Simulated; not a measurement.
# Pb4Pt8O16, a composed functional: a self-consistent calculation at fixed positions

Program: an electronic-structure code (development build), plane waves with its own PAW datasets. The cell is a slab in vacuum. It was generated, and needn't be a real material.

## Input

Lengths are in Å, energies in eV and positions fractional. Keys for the starting density, mixing and convergence are left out.

```yaml
crystal:
  lattice:
    - [6.176149, 0.0, 0.0]
    - [-3.004543, 6.091739, 0.0]
    - [0.0, 0.0, 26.46906489]
  atoms:
    - { symbol: Pb, position: [0.423338, 0.643932, 0.44640608] }
    - { symbol: Pb, position: [0.00939, 0.398453, 0.63816789] }
    - { symbol: Pb, position: [0.051513, 0.011931, 0.3934694] }
    - { symbol: Pb, position: [0.610408, 0.757244, 0.58656354] }
    - { symbol: Pt, position: [0.987634, 0.488157, 0.32933191] }
    - { symbol: Pt, position: [0.525432, 0.226297, 0.51682796] }
    - { symbol: Pt, position: [0.490968, 0.982485, 0.32112959] }
    - { symbol: Pt, position: [0.021121, 0.707106, 0.51984196] }
    - { symbol: Pt, position: [0.750322, 0.340328, 0.4196736] }
    - { symbol: Pt, position: [0.31159, 0.049181, 0.60877541] }
    - { symbol: Pt, position: [0.442385, 0.469709, 0.32498094] }
    - { symbol: Pt, position: [0.018355, 0.182121, 0.51922382] }
    - { symbol: O, position: [0.184221, 0.041119, 0.49120859] }
    - { symbol: O, position: [0.705825, 0.734807, 0.67887041] }
    - { symbol: O, position: [0.305835, 0.640766, 0.35316581] }
    - { symbol: O, position: [0.84768, 0.381781, 0.54701828] }
    - { symbol: O, position: [0.037381, 0.319156, 0.44576238] }
    - { symbol: O, position: [0.598332, 0.041774, 0.63431964] }
    - { symbol: O, position: [0.481404, 0.378017, 0.39649657] }
    - { symbol: O, position: [0.038671, 0.118315, 0.58721034] }
    - { symbol: O, position: [0.827193, 0.652758, 0.44694753] }
    - { symbol: O, position: [0.397084, 0.364566, 0.64110288] }
    - { symbol: O, position: [0.685849, 0.046834, 0.38425467] }
    - { symbol: O, position: [0.21723, 0.781611, 0.58227764] }
    - { symbol: O, position: [0.089907, 0.251084, 0.32776953] }
    - { symbol: O, position: [0.639203, 0.950829, 0.51999146] }
    - { symbol: O, position: [0.84175, 0.694487, 0.33204923] }
    - { symbol: O, position: [0.380661, 0.417984, 0.52038341] }
kpoints:
  mp_grid: { grid: [3, 3, 1], shift: [0.5, 0.0, 0.0] }
magnetization:
  spin_polarized: false
scf:
  occupations: { method: fermi_dirac }
  lower_state_search: "off"
hamiltonian:
  pseudopotentials: { kind: paw }
  xc: { exchange: b88, correlation: lyp }
efield:
  axis: 3
  dipole_correction: true
  amplitude: 0.145
basis:
  ecutwfc: 420
```

## Result

- Free energy: -157208.9188 eV per cell, -5614.6042 eV per atom (its zero depends on the PAW datasets)
- Energy extrapolated to zero smearing: -157208.5948 eV per cell
- Valence electrons: 296
- k-points at the start of the run: 5
- Spin: not polarised

Electrons near each atom are the smooth valence density's integral over a sphere (radii in Å: Pb 1.40, Pt 1.40, O 0.95). The spheres may overlap, only waves up to 11 Å⁻¹ are summed, and the values aren't ionic charges.

| Atom | Electrons |
|---|---|
| Pb 1 | 11.88 |
| Pb 2 | 11.74 |
| Pb 3 | 11.85 |
| Pb 4 | 11.90 |
| Pt 5 | 17.30 |
| Pt 6 | 17.32 |
| Pt 7 | 16.71 |
| Pt 8 | 16.97 |
| Pt 9 | 17.31 |
| Pt 10 | 17.53 |
| Pt 11 | 17.14 |
| Pt 12 | 17.57 |
| O 13 | 5.77 |
| O 14 | 5.20 |
| O 15 | 5.78 |
| O 16 | 5.67 |
| O 17 | 5.68 |
| O 18 | 5.58 |
| O 19 | 5.71 |
| O 20 | 5.76 |
| O 21 | 5.57 |
| O 22 | 5.42 |
| O 23 | 5.61 |
| O 24 | 5.81 |
| O 25 | 5.66 |
| O 26 | 5.59 |
| O 27 | 5.55 |
| O 28 | 5.70 |

Long-wave Fourier components of the smooth valence density, as the integral over the cell of the density times exp(-iG·r), in electrons:

| h k l | d, Å | Re | Im |
|---|---|---|---|
| 0 0 1 | 26.469 | -226 | -37.6 |
| 0 0 2 | 13.235 | 76.4 | 26.7 |
| 0 0 3 | 8.823 | 31.6 | 22.7 |
| 0 0 4 | 6.617 | -37.5 | -55.6 |
| 0 1 0 | 6.092 | -10.1 | -28.5 |
| 0 1 1 | 5.936 | -0.96 | 47.8 |
| 0 1 -1 | 5.936 | 5.45 | 2.60 |
| 1 0 0 | 5.539 | -1.83 | -4.19 |
| 0 1 2 | 5.534 | 15.3 | -46.6 |
| 0 1 -2 | 5.534 | 7.83 | 13.6 |
| 1 -1 0 | 5.478 | -8.32 | -1.65 |
| 1 0 1 | 5.422 | -0.96 | 6.06 |
| 1 0 -1 | 5.422 | -7.70 | -1.50 |
| 1 -1 1 | 5.364 | 8.78 | 14.6 |

This state isn't known to be the ground state.
